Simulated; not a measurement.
# Ag2Cl2, PBE: a self-consistent calculation at fixed positions

Program: an electronic-structure code (development build), plane waves with its own PAW datasets. The cell is strained, with displaced atoms. It was generated, and needn't be a real material.

## Input

Lengths are in Å, energies in eV and positions fractional. Keys for the starting density, mixing and convergence are left out.

```yaml
crystal:
  lattice:
    - [-2.616933, 0.043454, 2.748717]
    - [2.751505, -0.009767, 2.883289]
    - [-0.053221, 5.224296, 0.033687]
  atoms:
    - { symbol: Ag, position: [0.026164, 0.044837, 0.0384] }
    - { symbol: Ag, position: [0.504304, 0.419988, 0.477358] }
    - { symbol: Cl, position: [0.974593, 0.048526, 0.48819] }
    - { symbol: Cl, position: [0.50929, 0.440995, 0.068566] }
kpoints:
  mp_grid: { grid: [5, 5, 4], shift: [0.0, 0.0, 0.5] }
magnetization:
  spin_polarized: false
scf:
  occupations: { method: cold, width: 0.2616 }
  lower_state_search: "off"
hamiltonian:
  pseudopotentials: { kind: paw }
  xc: pbe
basis:
  ecutwfc: 420
```

## Result

- Free energy: -17339.7118 eV per cell, -4334.9280 eV per atom (its zero depends on the PAW datasets)
- Energy extrapolated to zero smearing: -17339.7118 eV per cell
- Valence electrons: 52
- k-points at the start of the run: 50
- Spin: not polarised

Electrons near each atom are the smooth valence density's integral over a sphere (radii in Å: Ag 1.40, Cl 1.28). The spheres may overlap, only waves up to 11 Å⁻¹ are summed, and the values aren't ionic charges.

| Atom | Electrons |
|---|---|
| Ag 1 | 18.09 |
| Ag 2 | 18.36 |
| Cl 3 | 6.42 |
| Cl 4 | 6.49 |

Long-wave Fourier components of the smooth valence density, as its integral over the cell times exp(-iG·r), in electrons:

| h k l | d, Å | Re | Im |
|---|---|---|---|
| 0 0 1 | 5.223 | -0.80 | -8.99 |
| 0 1 0 | 3.981 | 1.37 | -14.4 |
| 1 0 0 | 3.790 | -0.22 | -0.98 |
| 0 1 -1 | 3.175 | 19.3 | 2.77 |
| 0 1 1 | 3.157 | 14.4 | 2.42 |
| 1 0 1 | 3.102 | 17.9 | -2.75 |
| 1 0 -1 | 3.034 | 18.4 | -2.78 |
| 1 1 0 | 2.813 | 27.7 | 0.82 |
| 1 -1 0 | 2.681 | 26.8 | -4.42 |
| 0 0 2 | 2.612 | 25.6 | -3.78 |
| 1 1 1 | 2.491 | -0.44 | -13.3 |
| 1 1 -1 | 2.463 | -0.21 | -3.47 |
| 1 -1 1 | 2.406 | 0.23 | -0.32 |
| 1 -1 -1 | 2.366 | 1.78 | 9.25 |

This state isn't known to be the ground state.
